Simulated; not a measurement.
# InTlSe2, HSE06: a self-consistent calculation at fixed positions

Program: an electronic-structure code (development build), plane waves with its own PAW datasets. The cell is a known structure type with other elements put in, at an estimated volume. It was generated, and needn't be a real material.

## Input

Lengths are in Å, energies in eV and positions fractional. Keys for the starting density, mixing and convergence are left out.

```yaml
crystal:
  lattice:
    - [0.0, -2.009829, 3.33654]
    - [0.962088, -1.764602, -3.33654]
    - [7.884884, 0.0, 0.0]
  atoms:
    - { symbol: In, position: [0.5, 0.0, 0.5] }
    - { symbol: Tl, position: [0.0, 0.0, 0.0] }
    - { symbol: Se, position: [0.77, 0.54, 0.69] }
    - { symbol: Se, position: [0.23, 0.46, 0.31] }
kpoints:
  mp_grid: { grid: [3, 3, 1], shift: [0, 0, 0] }
magnetization:
  spin_polarized: false
scf:
  occupations: { method: fermi_dirac, width: 0.0705 }
hamiltonian:
  pseudopotentials: { kind: paw }
  xc: hse06
basis:
  ecutwfc: 420
```

## Result

The hybrid ran on the mesh above. Its free energy and density were then corrected to a 5×6×3 mesh, by adding the change that a PBE run showed between the two meshes.

- Free energy: -27992.4730 eV per cell, -6998.1182 eV per atom (its zero depends on the PAW datasets)
- Valence electrons: 58
- k-points at the start of the run: 4
- Spin: not polarised

Electrons near each atom are the smooth valence density's integral over a sphere (radii in Å: In 1.40, Tl 1.40, Se 1.40). The spheres may overlap, only waves up to 11 Å⁻¹ are summed, and the values aren't ionic charges.

| Atom | Electrons |
|---|---|
| In 1 | 11.49 |
| Tl 2 | 11.19 |
| Se 3 | 15.15 |
| Se 4 | 15.15 |

Long-wave Fourier components of the smooth valence density, as the integral over the cell of the density times exp(-iG·r), in electrons:

| h k l | d, Å | Re | Im |
|---|---|---|---|
| 0 0 1 | 7.557 | -11.2 | 0.00 |
| 0 0 2 | 3.779 | -0.76 | 0.00 |
| 0 1 1 | 3.337 | 2.43 | 0.00 |
| 1 0 0 | 3.337 | 2.43 | 0.00 |
| 1 -1 0 | 3.337 | 2.43 | 0.00 |
| 0 1 0 | 3.233 | -6.72 | 0.00 |
| 1 0 1 | 3.233 | -6.72 | 0.00 |
| 1 -1 -1 | 3.233 | -6.72 | 0.00 |
| 0 1 2 | 2.899 | 32.7 | 0.00 |
| 1 0 -1 | 2.899 | 32.7 | 0.00 |
| 1 -1 1 | 2.899 | 32.7 | 0.00 |
| 0 1 -1 | 2.707 | 11.3 | 0.00 |
| 1 0 2 | 2.707 | 11.3 | 0.00 |
| 1 -1 -2 | 2.707 | 11.3 | 0.00 |

This state isn't known to be the ground state.
